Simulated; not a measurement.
# PtK2Br6, PBE with spin-orbit coupling: a self-consistent calculation at fixed positions

Program: an electronic-structure code (development build), plane waves with its own PAW datasets. The cell matches entry 5910135 of the Crystallography Open Database, at 1.048 times its volume per atom.

## Input

Lengths are in Å, energies in eV and positions fractional. Keys for the starting density, mixing and convergence are left out.

```yaml
crystal:
  lattice:
    - [0.0, 5.255961, 5.255961]
    - [5.255961, 0.0, 5.255961]
    - [5.255961, 5.255961, 0.0]
  atoms:
    - { symbol: Pt, position: [0.0, 0.0, 0.0] }
    - { symbol: K, position: [0.25, 0.25, 0.25] }
    - { symbol: K, position: [0.75, 0.75, 0.75] }
    - { symbol: Br, position: [0.76, 0.24, 0.24] }
    - { symbol: Br, position: [0.24, 0.76, 0.24] }
    - { symbol: Br, position: [0.24, 0.76, 0.76] }
    - { symbol: Br, position: [0.76, 0.24, 0.76] }
    - { symbol: Br, position: [0.24, 0.24, 0.76] }
    - { symbol: Br, position: [0.76, 0.76, 0.24] }
kpoints:
  mp_grid: { grid: [3, 3, 3], shift: [0.0, 0.0, 0.0] }
magnetization:
  noncollinear: true
  spin_orbit: true
scf:
  occupations: { method: cold, width: 0.0357 }
hamiltonian:
  pseudopotentials: { kind: paw_fr }
  xc: pbe
basis:
  ecutwfc: 420
```

## Result

- Free energy: -32343.5122 eV per cell, -3593.7236 eV per atom (its zero depends on the PAW datasets)
- Energy extrapolated to zero smearing: -32343.5122 eV per cell
- Valence electrons: 78
- k-points at the start of the run: 4
- Spin: spinor wavefunctions, with every site's spin moment under 0.01 μB

Electrons near each atom are the smooth valence density's integral over a sphere (radii in Å: Pt 1.40, K 1.40, Br 1.40). The spheres may overlap, only waves up to 11 Å⁻¹ are summed, and the values aren't ionic charges.

| Atom | Electrons |
|---|---|
| Pt 1 | 16.90 |
| K 2 | 7.78 |
| K 3 | 7.78 |
| Br 4 | 6.06 |
| Br 5 | 6.06 |
| Br 6 | 6.06 |
| Br 7 | 6.06 |
| Br 8 | 6.06 |
| Br 9 | 6.06 |

Long-wave Fourier components of the smooth valence density, as its integral over the cell times exp(-iG·r), in electrons:

| h k l | d, Å | Re | Im |
|---|---|---|---|
| 0 0 1 | 6.069 | 17.8 | 0.00 |
| 0 1 0 | 6.069 | 17.8 | 0.00 |
| 1 0 0 | 6.069 | 17.8 | 0.00 |
| 1 1 1 | 6.069 | 17.8 | 0.00 |
| 0 1 1 | 5.256 | 11.3 | 0.00 |
| 1 0 1 | 5.256 | 11.3 | 0.00 |
| 1 1 0 | 5.256 | 11.3 | 0.00 |
| 0 1 -1 | 3.716 | 16.5 | 0.00 |
| 1 0 -1 | 3.716 | 16.5 | 0.00 |
| 1 1 2 | 3.716 | 16.5 | 0.00 |
| 1 -1 0 | 3.716 | 16.5 | 0.00 |
| 1 2 1 | 3.716 | 16.5 | 0.00 |
| 2 1 1 | 3.716 | 16.5 | 0.00 |
| 0 1 2 | 3.170 | 10.9 | 0.00 |

This state isn't known to be the ground state.
